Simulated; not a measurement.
# Br4S4, PBE: a self-consistent calculation at fixed positions

Program: an electronic-structure code (development build), plane waves with its own PAW datasets. The cell is a crystal's, with a point defect. It was generated, and needn't be a real material.

## Input

Lengths are in Å, energies in eV and positions fractional. Keys for the starting density, mixing and convergence are left out.

```yaml
crystal:
  lattice:
    - [-13.927481, 0.058251, -0.078324]
    - [0.029882, -3.588261, 2.670952]
    - [0.000571, 3.553, 2.625318]
  atoms:
    - { symbol: Br, position: [0.850952, 0.948223, 0.066747] }
    - { symbol: Br, position: [0.163702, 0.051862, 0.99493] }
    - { symbol: Br, position: [0.665232, 0.467156, 0.584217] }
    - { symbol: S, position: [0.328608, 0.550603, 0.483028] }
    - { symbol: S, position: [0.943684, 0.123729, 0.388209] }
    - { symbol: S, position: [0.037616, 0.422375, 0.127792] }
    - { symbol: Br, position: [0.544829, 0.693506, 0.872738] }
    - { symbol: S, position: [0.460754, 0.865863, 0.679951] }
kpoints:
  mp_grid: { grid: [2, 4, 4], shift: [0.5, 0.5, 0.0] }
magnetization:
  spin_polarized: false
scf:
  occupations: { method: fermi_dirac }
  lower_state_search: "off"
hamiltonian:
  pseudopotentials: { kind: paw }
  xc: pbe
basis:
  ecutwfc: 420
```

## Result

- Free energy: -14733.5113 eV per cell, -1841.6889 eV per atom (its zero depends on the PAW datasets)
- Energy extrapolated to zero smearing: -14733.4932 eV per cell
- Valence electrons: 52
- k-points at the start of the run: 16
- Spin: not polarised

Electrons near each atom are the smooth valence density's integral over a sphere (radii in Å: Br 1.40, S 1.32). The spheres may overlap, only waves up to 11 Å⁻¹ are summed, and the values aren't ionic charges.

| Atom | Electrons |
|---|---|
| Br 1 | 6.48 |
| Br 2 | 5.91 |
| Br 3 | 6.23 |
| S 4 | 4.98 |
| S 5 | 5.57 |
| S 6 | 5.01 |
| Br 7 | 6.98 |
| S 8 | 5.90 |

Long-wave Fourier components of the smooth valence density, as the integral over the cell of the density times exp(-iG·r), in electrons:

| h k l | d, Å | Re | Im |
|---|---|---|---|
| 1 0 0 | 13.927 | 0.36 | 1.33 |
| 2 0 0 | 6.963 | 7.43 | -0.09 |
| 3 0 0 | 4.642 | -1.07 | 3.30 |
| 0 1 0 | 4.280 | 0.69 | 2.66 |
| 0 0 1 | 4.227 | 1.64 | 1.49 |
| 1 -1 0 | 4.108 | 6.91 | 10.6 |
| 1 1 0 | 4.075 | 6.27 | -10.5 |
| 1 0 -1 | 4.050 | 7.21 | 11.9 |
| 1 0 1 | 4.040 | 6.15 | -13.4 |
| 2 -1 0 | 3.670 | 3.10 | 3.27 |
| 2 1 0 | 3.624 | -1.28 | 7.07 |
| 2 0 -1 | 3.620 | -2.14 | -5.31 |
| 2 0 1 | 3.607 | 5.34 | -3.64 |
| 0 1 -1 | 3.570 | 13.3 | 2.67 |

This state isn't known to be the ground state.
